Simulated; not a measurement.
# I2SeCsBr, r2SCAN: a self-consistent calculation at fixed positions

Program: an electronic-structure code (development build), plane waves with its own PAW datasets. The cell is a crystal's, with a point defect. It was generated, and needn't be a real material.

## Input

Lengths are in Å, energies in eV and positions fractional. Keys for the starting density, mixing and convergence are left out.

```yaml
crystal:
  lattice:
    - [4.207653, 2.424722, 3.564691]
    - [-4.226255, 2.438877, 3.577015]
    - [0.002958, -4.872394, 3.576847]
  atoms:
    - { symbol: I, position: [0.466439, 0.024007, 0.519241] }
    - { symbol: I, position: [0.498211, 0.482421, 0.037674] }
    - { symbol: Se, position: [0.054585, 0.505559, 0.515607] }
    - { symbol: Cs, position: [0.0023, 0.018901, 0.973644] }
    - { symbol: Br, position: [0.552314, 0.566522, 0.524329] }
kpoints:
  mp_grid: { grid: [3, 3, 3], shift: [0.0, 0.0, 0.0] }
magnetization:
  spin_polarized: false
scf:
  occupations: { method: fermi_dirac }
  lower_state_search: "off"
hamiltonian:
  pseudopotentials: { kind: paw }
  xc: r2scan
basis:
  ecutwfc: 500
```

## Result

- Free energy: -29013.8552 eV per cell, -5802.7710 eV per atom (its zero depends on the PAW datasets)
- Energy extrapolated to zero smearing: -29013.7581 eV per cell
- Valence electrons: 66
- k-points at the start of the run: 14
- Spin: not polarised

Electrons near each atom are the smooth valence density's integral over a sphere (radii in Å: I 1.40, Se 1.40, Cs 1.40, Br 1.40). The spheres may overlap, only waves up to 11 Å⁻¹ are summed, and the values aren't ionic charges.

| Atom | Electrons |
|---|---|
| I 1 | 14.99 |
| I 2 | 15.00 |
| Se 3 | 14.62 |
| Cs 4 | 6.66 |
| Br 5 | 5.88 |

Long-wave Fourier components of the smooth valence density, as its integral over the cell times exp(-iG·r), in electrons:

| h k l | d, Å | Re | Im |
|---|---|---|---|
| 0 1 0 | 6.047 | -13.1 | -1.88 |
| 0 0 1 | 6.041 | -13.5 | 1.65 |
| 1 0 0 | 6.021 | -14.2 | -6.41 |
| 0 1 1 | 4.326 | -3.66 | 1.22 |
| 1 0 1 | 4.320 | -2.73 | 8.32 |
| 1 1 0 | 4.317 | -3.99 | 1.89 |
| 0 1 -1 | 4.223 | -3.07 | -5.67 |
| 1 -1 0 | 4.217 | -2.47 | -0.96 |
| 1 0 -1 | 4.211 | -3.89 | 2.50 |
| 1 1 1 | 3.573 | 35.4 | -4.51 |
| 1 -1 1 | 3.460 | 32.7 | -4.43 |
| 1 -1 -1 | 3.456 | 33.1 | 3.24 |
| 1 1 -1 | 3.455 | 33.7 | 3.57 |
| 0 2 0 | 3.023 | 35.2 | -4.43 |

This state isn't known to be the ground state.
